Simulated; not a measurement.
# KVF3, LDA with spin-orbit coupling: a self-consistent calculation at fixed positions

Program: an electronic-structure code (development build), plane waves with its own PAW datasets. The cell is a known structure type with other elements put in, at an estimated volume. It was generated, and needn't be a real material.

## Input

Lengths are in Å, energies in eV and positions fractional. Keys for the starting density, mixing and convergence are left out.

```yaml
crystal:
  lattice:
    - [3.99336925, 0.0, 0.0]
    - [0.0, 3.99336925, 0.0]
    - [0.0, 0.0, 3.99336925]
  atoms:
    - { symbol: K, position: [0.0, 0.0, 0.0] }
    - { symbol: V, position: [0.5, 0.5, 0.5], spin: 2, spin_axis: [0.71384, -0.17093, 0.67913] }
    - { symbol: F, position: [0.5, 0.5, 0.0] }
    - { symbol: F, position: [0.0, 0.5, 0.5] }
    - { symbol: F, position: [0.5, 0.0, 0.5] }
kpoints:
  mp_grid: { grid: [5, 5, 5], shift: [0.5, 0.5, 0.5] }
magnetization:
  noncollinear: true
  spin_orbit: true
scf:
  occupations: { method: gaussian, width: 0.0359 }
hamiltonian:
  pseudopotentials: { kind: paw_fr }
  xc: lda
basis:
  ecutwfc: 420
```

## Result

- Free energy: -6742.5986 eV per cell, -1348.5197 eV per atom (its zero depends on the PAW datasets)
- Energy extrapolated to zero smearing: -6742.5986 eV per cell
- Valence electrons: 43
- k-points at the start of the run: 63
- Spin: spinor wavefunctions
- Total spin moment of the cell: about (2.1, -0.5, 2.0) μB

Electrons near each atom are the smooth valence density's integral over a sphere (radii in Å: K 1.40, V 1.40, F 0.96). The spheres may overlap, only waves up to 11 Å⁻¹ are summed, and the values aren't ionic charges. The spin moments are the program's own, under a smooth weight round each atom that overlaps its neighbours', so an atom can show some of a neighbour's spin and they needn't add up to the total.

| Atom | Electrons | Spin moment (x, y, z), μB |
|---|---|---|
| K 1 | 7.86 | 0.01, 0.00, 0.01 |
| V 2 | 12.85 | 1.69, -0.41, 1.61 |
| F 3 | 6.74 | 0.21, -0.05, 0.20 |
| F 4 | 6.74 | 0.21, -0.05, 0.20 |
| F 5 | 6.74 | 0.21, -0.05, 0.20 |

Long-wave Fourier components of the smooth valence density, as its integral over the cell times exp(-iG·r), in electrons:

| h k l | d, Å | Re | Im |
|---|---|---|---|
| 0 0 1 | 3.993 | -9.77 | 0.00 |
| 0 1 0 | 3.993 | -9.77 | 0.00 |
| 1 0 0 | 3.993 | -9.77 | 0.00 |
| 0 1 1 | 2.824 | 7.51 | 0.00 |
| 0 1 -1 | 2.824 | 7.51 | 0.00 |
| 1 0 1 | 2.824 | 7.51 | 0.00 |
| 1 0 -1 | 2.824 | 7.51 | 0.00 |
| 1 1 0 | 2.824 | 7.51 | 0.00 |
| 1 -1 0 | 2.824 | 7.51 | 0.00 |
| 1 1 1 | 2.306 | 10.6 | 0.00 |
| 1 1 -1 | 2.306 | 10.6 | 0.00 |
| 1 -1 1 | 2.306 | 10.6 | 0.00 |
| 1 -1 -1 | 2.306 | 10.6 | 0.00 |
| 0 0 2 | 1.997 | 20.6 | 0.00 |

This state isn't known to be the ground state.
